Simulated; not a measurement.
# RhO2H, a composed functional: a self-consistent calculation at fixed positions

Program: an electronic-structure code (development build), plane waves with its own PAW datasets. The cell is a known structure type with other elements put in, then strained and with its atoms displaced. It was generated, and needn't be a real material.

## Input

Lengths are in Å, energies in eV and positions fractional. Keys for the starting density, mixing and convergence are left out.

```yaml
crystal:
  lattice:
    - [3.069537, -0.123841, -0.095854]
    - [-1.642018, 2.699392, 0.072035]
    - [-1.713918, 0.982719, 4.451374]
  atoms:
    - { symbol: Rh, position: [0.002698, 0.997279, 0.995532], spin: 1.0 }
    - { symbol: O, position: [0.604607, 0.400002, 0.819074], spin: 0.0 }
    - { symbol: O, position: [0.42379, 0.574742, 0.272113], spin: 0.0 }
    - { symbol: H, position: [0.495002, 0.50368, 0.473432], spin: 0.0 }
kpoints:
  mp_grid: { grid: [4, 4, 3], shift: [0, 0, 0] }
magnetization:
  spin_polarized: true
scf:
  occupations: { method: fermi_dirac }
hamiltonian:
  pseudopotentials: { kind: paw }
  xc:
    exchange: pbe
    correlation: pbe
    exx: [{ coeff: 0.333, omega: 0.52 }, { coeff: 0.055 }]
basis:
  ecutwfc: 420
```

## Result

The hybrid ran on the mesh above. Its free energy and density were then corrected to a 7×7×4 mesh, by adding the change that a PBE run showed between the two meshes.

- Free energy: -7553.3171 eV per cell, -1888.3293 eV per atom (its zero depends on the PAW datasets)
- Valence electrons: 30
- k-points at the start of the run: 26
- Spin: collinear, with every site's spin moment under 0.01 μB

Electrons near each atom are the smooth valence density's integral over a sphere (radii in Å: Rh 1.40, O 0.95, H 0.66). The spheres may overlap, only waves up to 11 Å⁻¹ are summed, and the values aren't ionic charges.

| Atom | Electrons |
|---|---|
| Rh 1 | 16.84 |
| O 2 | 5.88 |
| O 3 | 5.99 |
| H 4 | 1.33 |

Long-wave Fourier components of the smooth valence density, as its integral over the cell times exp(-iG·r), in electrons:

| h k l | d, Å | Re | Im |
|---|---|---|---|
| 0 0 1 | 4.388 | 14.0 | -0.23 |
| 1 -1 -1 | 2.718 | 2.39 | -1.38 |
| 0 1 0 | 2.572 | 1.97 | -0.38 |
| 1 0 0 | 2.488 | 1.94 | 0.43 |
| 1 -1 0 | 2.474 | 12.7 | -0.81 |
| 0 1 1 | 2.455 | 12.1 | -0.15 |
| 1 0 -1 | 2.420 | 12.1 | 0.16 |
| 0 0 2 | 2.194 | 2.36 | 4.11 |
| 1 -1 -2 | 2.175 | 3.70 | -2.65 |
| 0 1 -1 | 2.040 | 3.55 | -1.61 |
| 1 0 1 | 1.976 | 3.29 | 1.61 |
| 1 0 -2 | 1.877 | 10.4 | 2.16 |
| 0 1 2 | 1.875 | 10.3 | -2.21 |
| 1 -1 1 | 1.841 | 10.0 | -2.38 |

This state isn't known to be the ground state.
